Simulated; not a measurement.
# LaPb3, r2SCAN: a self-consistent calculation at fixed positions

Program: an electronic-structure code (development build), plane waves with its own PAW datasets. The cell matches entry 1538830 of the Crystallography Open Database, at 1.005 times its volume per atom.

## Input

Lengths are in Å, energies in eV and positions fractional. Keys for the starting density, mixing and convergence are left out.

```yaml
crystal:
  lattice:
    - [4.91424, 0.0, 0.0]
    - [0.0, 4.91424, 0.0]
    - [0.0, 0.0, 4.91424]
  atoms:
    - { symbol: La, position: [0.0, 0.0, 0.0] }
    - { symbol: Pb, position: [0.0, 0.5, 0.5] }
    - { symbol: Pb, position: [0.5, 0.0, 0.5] }
    - { symbol: Pb, position: [0.5, 0.5, 0.0] }
kpoints:
  mp_grid: { grid: [4, 4, 4], shift: [0.5, 0.5, 0.5] }
magnetization:
  spin_polarized: false
scf:
  occupations: { method: fermi_dirac }
  lower_state_search: "off"
hamiltonian:
  pseudopotentials: { kind: paw }
  xc: r2scan
basis:
  ecutwfc: 500
```

## Result

- Free energy: -42029.5491 eV per cell, -10507.3873 eV per atom (its zero depends on the PAW datasets)
- Energy extrapolated to zero smearing: -42029.5144 eV per cell
- Valence electrons: 53
- k-points at the start of the run: 4
- Spin: not polarised

Electrons near each atom are the smooth valence density's integral over a sphere (radii in Å: La 1.40, Pb 1.40). The spheres may overlap, only waves up to 11 Å⁻¹ are summed, and the values aren't ionic charges.

| Atom | Electrons |
|---|---|
| La 1 | 8.19 |
| Pb 2 | 12.07 |
| Pb 3 | 12.07 |
| Pb 4 | 12.07 |

Long-wave Fourier components of the smooth valence density, as its integral over the cell times exp(-iG·r), in electrons:

| h k l | d, Å | Re | Im |
|---|---|---|---|
| 0 0 1 | 4.914 | -3.63 | 0.00 |
| 0 1 0 | 4.914 | -3.63 | 0.00 |
| 1 0 0 | 4.914 | -3.63 | 0.00 |
| 0 1 1 | 3.475 | -3.74 | 0.00 |
| 0 1 -1 | 3.475 | -3.74 | 0.00 |
| 1 0 1 | 3.475 | -3.74 | 0.00 |
| 1 0 -1 | 3.475 | -3.74 | 0.00 |
| 1 1 0 | 3.475 | -3.74 | 0.00 |
| 1 -1 0 | 3.475 | -3.74 | 0.00 |
| 1 1 1 | 2.837 | 24.7 | 0.00 |
| 1 1 -1 | 2.837 | 24.7 | 0.00 |
| 1 -1 1 | 2.837 | 24.7 | 0.00 |
| 1 -1 -1 | 2.837 | 24.7 | 0.00 |
| 0 0 2 | 2.457 | 20.2 | 0.00 |

This state isn't known to be the ground state.
